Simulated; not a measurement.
# Fe2Ti2N6, PBE +U: a self-consistent calculation at fixed positions

Program: an electronic-structure code (development build), plane waves with its own PAW datasets. The cell is a known structure type with other elements put in, at an estimated volume. It was generated, and needn't be a real material.

## Input

Lengths are in Å, energies in eV and positions fractional. Keys for the starting density, mixing and convergence are left out.

```yaml
crystal:
  lattice:
    - [2.622785, 4.542792, 0.0]
    - [-2.622785, 4.542792, 0.0]
    - [-2.622785, 1.514261, 4.840193]
  atoms:
    - { symbol: Fe, position: [0.35537, 0.28926, 0.06611], spin: 4.0 }
    - { symbol: Fe, position: [0.64463, 0.71074, 0.93389], spin: 4.0 }
    - { symbol: Ti, position: [0.1464, 0.7072, 0.4392], spin: 1.0 }
    - { symbol: Ti, position: [0.8536, 0.2928, 0.5608], spin: 1.0 }
    - { symbol: "N", position: [0.56249, 0.21577, 0.73518], spin: 0.0 }
    - { symbol: "N", position: [0.22174, 0.82731, 0.73518], spin: 0.0 }
    - { symbol: "N", position: [0.95095, 0.48656, 0.73518], spin: 0.0 }
    - { symbol: "N", position: [0.43751, 0.78423, 0.26482], spin: 0.0 }
    - { symbol: "N", position: [0.77826, 0.17269, 0.26482], spin: 0.0 }
    - { symbol: "N", position: [0.04905, 0.51344, 0.26482], spin: 0.0 }
kpoints:
  mp_grid: { grid: [4, 5, 4], shift: [0.5, 0.5, 0.5] }
magnetization:
  spin_polarized: true
scf:
  occupations: { method: fermi_dirac }
hamiltonian:
  pseudopotentials: { kind: paw }
  xc: pbe
  hubbard:
    projectors: all-electron-ortho-atomic
    sites:
      - { species: Fe, l: d, u: 3.29, j: 0.76 }
      - { species: Ti, l: d, u: 7.22, j: 0.97 }
    double_counting: amf
basis:
  ecutwfc: 420
```

## Result

- Free energy: -16264.7195 eV per cell, -1626.4719 eV per atom (its zero depends on the PAW datasets)
- Energy extrapolated to zero smearing: -16264.6259 eV per cell
- Valence electrons: 86
- k-points at the start of the run: 40
- Spin: collinear
- Total spin moment of the cell: about 0.9 μB

Electrons near each atom are the smooth valence density's integral over a sphere (radii in Å: Fe 1.40, Ti 1.40, N 1.02). The spheres may overlap, only waves up to 11 Å⁻¹ are summed, and the values aren't ionic charges. The spin moments are the program's own, from other spheres that don't overlap.

| Atom | Electrons | Spin moment, μB |
|---|---|---|
| Fe 1 | 15.31 | -0.12 |
| Fe 2 | 15.31 | -0.12 |
| Ti 3 | 11.84 | -0.02 |
| Ti 4 | 11.84 | -0.02 |
| N 5 | 4.74 | 0.13 |
| N 6 | 4.73 | 0.15 |
| N 7 | 4.73 | 0.21 |
| N 8 | 4.74 | 0.13 |
| N 9 | 4.73 | 0.15 |
| N 10 | 4.73 | 0.21 |

Long-wave Fourier components of the smooth valence density, as its integral over the cell times exp(-iG·r), in electrons:

| h k l | d, Å | Re | Im |
|---|---|---|---|
| 0 0 1 | 4.840 | 4.87 | 0.00 |
| 0 1 1 | 4.336 | -3.47 | 0.00 |
| 1 0 0 | 4.336 | -3.49 | 0.00 |
| 1 1 0 | 4.336 | -3.48 | 0.00 |
| 0 1 0 | 3.851 | -13.2 | 0.00 |
| 1 0 -1 | 3.851 | -13.2 | 0.00 |
| 1 1 1 | 3.851 | -13.2 | 0.00 |
| 1 1 -1 | 2.836 | -29.2 | 0.00 |
| 0 1 2 | 2.836 | -29.2 | 0.00 |
| 1 0 1 | 2.836 | -29.2 | 0.00 |
| 1 2 1 | 2.623 | 25.0 | 0.00 |
| 1 -1 -1 | 2.623 | 25.0 | 0.00 |
| 2 1 0 | 2.623 | 25.0 | 0.00 |
| 0 1 -1 | 2.447 | 1.13 | 0.00 |

This state isn't known to be the ground state.
